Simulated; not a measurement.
# Bi4La2Au2, PBE: a self-consistent calculation at fixed positions

Program: an electronic-structure code (development build), plane waves with its own PAW datasets. The cell is strained, with displaced atoms. It was generated, and needn't be a real material.

## Input

Lengths are in Å, energies in eV and positions fractional. Keys for the starting density, mixing and convergence are left out.

```yaml
crystal:
  lattice:
    - [4.58537, -0.004897, -0.01147]
    - [-0.004897, 4.528465, -0.037913]
    - [-0.024653, -0.081485, 9.68872]
  atoms:
    - { symbol: Bi, position: [0.172987, 0.275292, 0.817543] }
    - { symbol: Bi, position: [0.768643, 0.694318, 0.185213] }
    - { symbol: La, position: [0.794719, 0.801096, 0.768166] }
    - { symbol: La, position: [0.242682, 0.22451, 0.221486] }
    - { symbol: Bi, position: [0.77592, 0.243325, 0.494524] }
    - { symbol: Bi, position: [0.215307, 0.732516, 0.474228] }
    - { symbol: Au, position: [0.714375, 0.250535, 0.991937] }
    - { symbol: Au, position: [0.265902, 0.728407, 0.013323] }
kpoints:
  mp_grid: { grid: [4, 4, 2], shift: [0.5, 0.5, 0.0] }
magnetization:
  spin_polarized: false
scf:
  occupations: { method: fermi_dirac }
  lower_state_search: "off"
hamiltonian:
  pseudopotentials: { kind: paw }
  xc: pbe
basis:
  ecutwfc: 420
```

## Result

- Free energy: -88387.7640 eV per cell, -11048.4705 eV per atom (its zero depends on the PAW datasets)
- Energy extrapolated to zero smearing: -88387.7195 eV per cell
- Valence electrons: 120
- k-points at the start of the run: 16
- Spin: not polarised

Electrons near each atom are the smooth valence density's integral over a sphere (radii in Å: Bi 1.40, La 1.40, Au 1.40). The spheres may overlap, only waves up to 11 Å⁻¹ are summed, and the values aren't ionic charges.

| Atom | Electrons |
|---|---|
| Bi 1 | 13.12 |
| Bi 2 | 13.05 |
| La 3 | 8.38 |
| La 4 | 8.36 |
| Bi 5 | 12.93 |
| Bi 6 | 12.93 |
| Au 7 | 18.03 |
| Au 8 | 18.00 |

Long-wave Fourier components of the smooth valence density, as its integral over the cell times exp(-iG·r), in electrons:

| h k l | d, Å | Re | Im |
|---|---|---|---|
| 0 0 1 | 9.688 | 22.4 | -3.33 |
| 0 0 2 | 4.844 | 24.0 | 2.77 |
| 1 0 0 | 4.585 | 8.02 | 0.70 |
| 0 1 0 | 4.528 | -5.11 | -1.01 |
| 1 0 -1 | 4.153 | -8.55 | -4.93 |
| 1 0 1 | 4.136 | -3.13 | 3.69 |
| 0 1 -1 | 4.129 | -12.8 | -3.85 |
| 0 1 1 | 4.076 | 6.79 | 2.30 |
| 1 0 -2 | 3.338 | -14.0 | -3.65 |
| 0 1 -2 | 3.336 | -12.5 | -1.86 |
| 1 0 2 | 3.321 | 2.37 | 2.73 |
| 0 1 2 | 3.280 | 9.51 | 0.60 |
| 0 0 3 | 3.229 | -11.6 | -6.00 |
| 1 -1 0 | 3.225 | -17.8 | 1.87 |

This state isn't known to be the ground state.
